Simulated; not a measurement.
# ScRh3Si, HSE06: a self-consistent calculation at fixed positions

Program: an electronic-structure code (development build), plane waves with its own PAW datasets. The cell is a known structure type with other elements put in, then strained and with its atoms displaced. It was generated, and needn't be a real material.

## Input

Lengths are in Å, energies in eV and positions fractional. Keys for the starting density, mixing and convergence are left out.

```yaml
crystal:
  lattice:
    - [4.121282, 0.00825, -0.045166]
    - [0.00825, 4.17993, -0.020746]
    - [-0.045166, -0.020746, 4.241509]
  atoms:
    - { symbol: Sc, position: [0.999755, 0.011792, 0.998359] }
    - { symbol: Rh, position: [0.020794, 0.480335, 0.496505] }
    - { symbol: Rh, position: [0.516406, 0.979783, 0.466557] }
    - { symbol: Rh, position: [0.491178, 0.496194, 0.99387] }
    - { symbol: Si, position: [0.51051, 0.489723, 0.51035] }
kpoints:
  mp_grid: { grid: [3, 3, 3], shift: [0, 0, 0] }
magnetization:
  spin_polarized: false
scf:
  occupations: { method: fermi_dirac, width: 0.0149 }
hamiltonian:
  pseudopotentials: { kind: paw }
  xc: hse06
basis:
  ecutwfc: 420
```

## Result

The hybrid ran on the mesh above. Its free energy and density were then corrected to a 5×4×4 mesh, by adding the change that a PBE run showed between the two meshes.

- Free energy: -21989.0606 eV per cell, -4397.8121 eV per atom (its zero depends on the PAW datasets)
- Valence electrons: 66
- k-points at the start of the run: 14
- Spin: not polarised

Electrons near each atom are the smooth valence density's integral over a sphere (radii in Å: Sc 1.40, Rh 1.40, Si 1.40). The spheres may overlap, only waves up to 11 Å⁻¹ are summed, and the values aren't ionic charges.

| Atom | Electrons |
|---|---|
| Sc 1 | 9.35 |
| Rh 2 | 16.87 |
| Rh 3 | 16.81 |
| Rh 4 | 16.78 |
| Si 5 | 6.49 |

Long-wave Fourier components of the smooth valence density, as its integral over the cell times exp(-iG·r), in electrons:

| h k l | d, Å | Re | Im |
|---|---|---|---|
| 0 0 1 | 4.241 | -7.33 | -2.35 |
| 0 1 0 | 4.180 | -7.56 | -0.99 |
| 1 0 0 | 4.120 | -7.49 | -0.96 |
| 0 1 -1 | 2.991 | -3.57 | 1.77 |
| 1 0 -1 | 2.988 | -3.91 | -1.86 |
| 0 1 1 | 2.962 | -3.00 | -3.10 |
| 1 1 0 | 2.940 | -3.54 | 0.21 |
| 1 -1 0 | 2.929 | -2.89 | 5.76 |
| 1 0 1 | 2.924 | -3.46 | 1.20 |
| 1 1 -1 | 2.442 | 30.6 | -1.98 |
| 1 -1 -1 | 2.420 | 29.3 | -5.79 |
| 1 -1 1 | 2.400 | 29.9 | -1.06 |
| 1 1 1 | 2.391 | 29.8 | 2.83 |
| 0 0 2 | 2.120 | 25.7 | 3.90 |

This state isn't known to be the ground state.
